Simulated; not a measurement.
# F2C2Na2, a composed functional: a self-consistent calculation at fixed positions

Program: an electronic-structure code (development build), plane waves with its own PAW datasets. The cell is a known structure type with other elements put in, at an estimated volume. It was generated, and needn't be a real material.

## Input

Lengths are in Å, energies in eV and positions fractional. Keys for the starting density, mixing and convergence are left out.

```yaml
crystal:
  lattice:
    - [3.285171, 0.0, 0.0]
    - [0.0, 3.285171, 0.0]
    - [0.0, 0.0, 5.975063]
  atoms:
    - { symbol: F, position: [0.75, 0.25, 0.0] }
    - { symbol: F, position: [0.25, 0.75, 0.0] }
    - { symbol: C, position: [0.25, 0.25, 0.6449] }
    - { symbol: C, position: [0.75, 0.75, 0.3551] }
    - { symbol: Na, position: [0.25, 0.25, 0.22864] }
    - { symbol: Na, position: [0.75, 0.75, 0.77136] }
kpoints:
  mp_grid: { grid: [4, 4, 2], shift: [0, 0, 0] }
magnetization:
  spin_polarized: false
scf:
  occupations: { method: fermi_dirac }
hamiltonian:
  pseudopotentials: { kind: paw }
  xc:
    exchange: pbe
    correlation: pbe
    exx: [{ coeff: 0.334, omega: 0.828 }, { coeff: 0.032 }]
basis:
  ecutwfc: 420
```

## Result

The hybrid ran on the mesh above. Its free energy and density were then corrected to a 6×6×3 mesh, by adding the change that a PBE run showed between the two meshes.

- Free energy: -5077.0993 eV per cell, -846.1832 eV per atom (its zero depends on the PAW datasets)
- Valence electrons: 40
- k-points at the start of the run: 12
- Spin: not polarised

Electrons near each atom are the smooth valence density's integral over a sphere (radii in Å: F 0.96, C 1.06, Na 1.40). The spheres may overlap, only waves up to 11 Å⁻¹ are summed, and the values aren't ionic charges.

| Atom | Electrons |
|---|---|
| F 1 | 6.71 |
| F 2 | 6.71 |
| C 3 | 2.93 |
| C 4 | 2.93 |
| Na 5 | 8.89 |
| Na 6 | 8.89 |

Long-wave Fourier components of the smooth valence density, as its integral over the cell times exp(-iG·r), in electrons:

| h k l | d, Å | Re | Im |
|---|---|---|---|
| 0 0 1 | 5.975 | 11.5 | 0.00 |
| 0 0 2 | 2.987 | -2.70 | 0.00 |
| 0 1 1 | 2.879 | -9.94 | 0.00 |
| 0 1 -1 | 2.879 | 9.94 | 0.00 |
| 1 0 1 | 2.879 | -9.94 | 0.00 |
| 1 0 -1 | 2.879 | 9.94 | 0.00 |
| 1 1 0 | 2.323 | -5.22 | 0.00 |
| 1 -1 0 | 2.323 | 5.22 | 0.00 |
| 0 1 2 | 2.210 | -5.52 | 0.00 |
| 0 1 -2 | 2.210 | 5.52 | 0.00 |
| 1 0 2 | 2.210 | -5.52 | 0.00 |
| 1 0 -2 | 2.210 | 5.52 | 0.00 |
| 1 1 1 | 2.165 | 8.60 | 0.00 |
| 1 1 -1 | 2.165 | 8.60 | 0.00 |

This state isn't known to be the ground state.
